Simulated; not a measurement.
# B5, a composed functional: a self-consistent calculation at fixed positions

Program: an electronic-structure code (development build), plane waves with its own PAW datasets. The system is an isolated atom, molecule or cluster in a periodic box.

## Input

Lengths are in Å, energies in eV and positions fractional. Keys for the starting density, mixing and convergence are left out.

```yaml
crystal:
  lattice:
    - [14.448578, 0.0, 0.0]
    - [0.0, 14.448578, 0.0]
    - [0.0, 0.0, 14.448578]
  atoms:
    - { symbol: B, position: [0.5, 0.5, 0.5] }
    - { symbol: B, position: [0.5, 0.5, 0.385302275] }
    - { symbol: B, position: [0.5, 0.58117496, 0.58117496] }
    - { symbol: B, position: [0.41882504, 0.5, 0.58117496] }
    - { symbol: B, position: [0.5, 0.41882504, 0.58117496] }
kpoints:
  mp_grid: { grid: [1, 1, 1], shift: [0, 0, 0] }
magnetization:
  spin_polarized: true
scf:
  occupations: { method: gaussian, width: 0.1707 }
hamiltonian:
  pseudopotentials: { kind: paw }
  xc: { exchange: pbesol, correlation: pbesol, exx: { coeff: 0.389 } }
basis:
  ecutwfc: 420
```

## Result

- Free energy: -756.1004 eV per cell, -151.2201 eV per atom (its zero depends on the PAW datasets)
- Energy extrapolated to zero smearing: -756.1004 eV per cell
- Valence electrons: 15
- k-points at the start of the run: 1
- Spin: collinear
- Total spin moment of the cell: about 1.0 μB

Electrons near each atom are the smooth valence density's integral over a sphere (radii in Å: B 1.15). The spheres may overlap, only waves up to 11 Å⁻¹ are summed, and the values aren't ionic charges. The spin moments are the program's own, from other spheres that don't overlap.

| Atom | Electrons | Spin moment, μB |
|---|---|---|
| B 1 | 3.51 | -0.06 |
| B 2 | 2.22 | -0.33 |
| B 3 | 2.67 | 0.35 |
| B 4 | 3.03 | 0.02 |
| B 5 | 2.67 | 0.35 |

Long-wave Fourier components of the smooth valence density, as its integral over the cell times exp(-iG·r), in electrons:

| h k l | d, Å | Re | Im |
|---|---|---|---|
| 0 0 1 | 14.449 | -12.6 | 2.48 |
| 0 1 0 | 14.449 | -13.7 | 0.00 |
| 1 0 0 | 14.449 | -14.1 | -1.40 |
| 0 1 1 | 10.217 | 11.5 | -2.03 |
| 0 1 -1 | 10.217 | 11.5 | 2.03 |
| 1 0 1 | 10.217 | 12.5 | -1.07 |
| 1 0 -1 | 10.217 | 11.2 | 3.37 |
| 1 1 0 | 10.217 | 12.8 | 1.35 |
| 1 -1 0 | 10.217 | 12.8 | 1.35 |
| 1 1 1 | 8.342 | -11.5 | 0.68 |
| 1 1 -1 | 8.342 | -10.1 | -2.91 |
| 1 -1 1 | 8.342 | -11.5 | 0.68 |
| 1 -1 -1 | 8.342 | -10.1 | -2.91 |
| 0 0 2 | 7.224 | 6.98 | -4.21 |

This state isn't known to be the ground state.
